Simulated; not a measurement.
# Ca2PdO3, HSE06: a self-consistent calculation at fixed positions

Program: an electronic-structure code (development build), plane waves with its own PAW datasets. The cell is a known structure type with other elements put in, at an estimated volume. It was generated, and needn't be a real material.

## Input

Lengths are in Å, energies in eV and positions fractional. Keys for the starting density, mixing and convergence are left out.

```yaml
crystal:
  lattice:
    - [0.0, 0.0, 3.604229]
    - [0.0, -3.833287, 0.0]
    - [6.264324, 1.916643, -1.802115]
  atoms:
    - { symbol: Ca, position: [0.3539, 0.3539, 0.7078] }
    - { symbol: Ca, position: [0.6461, 0.6461, 0.2922] }
    - { symbol: Pd, position: [0.0, 0.0, 0.0] }
    - { symbol: O, position: [0.0, 0.5, 0.0] }
    - { symbol: O, position: [0.1519, 0.1519, 0.3038] }
    - { symbol: O, position: [0.8481, 0.8481, 0.6962] }
kpoints:
  mp_grid: { grid: [3, 3, 2], shift: [0, 0, 0] }
magnetization:
  spin_polarized: false
scf:
  occupations: { method: fermi_dirac }
hamiltonian:
  pseudopotentials: { kind: paw }
  xc: hse06
basis:
  ecutwfc: 420
```

## Result

The hybrid ran on the mesh above. Its free energy and density were then corrected to a 5×5×3 mesh, by adding the change that a PBE run showed between the two meshes.

- Free energy: -12316.7945 eV per cell, -2052.7991 eV per atom (its zero depends on the PAW datasets)
- Valence electrons: 56
- k-points at the start of the run: 10
- Spin: not polarised

Electrons near each atom are the smooth valence density's integral over a sphere (radii in Å: Ca 1.40, Pd 1.40, O 0.95). The spheres may overlap, only waves up to 11 Å⁻¹ are summed, and the values aren't ionic charges.

| Atom | Electrons |
|---|---|
| Ca 1 | 8.37 |
| Ca 2 | 8.37 |
| Pd 3 | 18.25 |
| O 4 | 5.81 |
| O 5 | 5.71 |
| O 6 | 5.71 |

Long-wave Fourier components of the smooth valence density, as its integral over the cell times exp(-iG·r), in electrons:

| h k l | d, Å | Re | Im |
|---|---|---|---|
| 0 0 1 | 6.264 | 13.6 | 0.00 |
| 0 1 -1 | 3.666 | 6.17 | 0.00 |
| 0 1 0 | 3.666 | 6.17 | 0.00 |
| 1 0 0 | 3.464 | 15.7 | 0.00 |
| 1 0 -1 | 3.464 | 15.7 | 0.00 |
| 0 0 2 | 3.132 | -0.73 | 0.00 |
| 0 1 -2 | 2.824 | 8.15 | 0.00 |
| 0 1 1 | 2.824 | 8.15 | 0.00 |
| 1 0 1 | 2.729 | 16.2 | 0.00 |
| 1 0 -2 | 2.729 | 16.2 | 0.00 |
| 1 1 -1 | 2.626 | 24.3 | 0.00 |
| 1 -1 0 | 2.626 | 24.3 | 0.00 |
| 1 1 0 | 2.422 | 0.62 | 0.00 |
| 1 1 -2 | 2.422 | 0.62 | 0.00 |

This state isn't known to be the ground state.
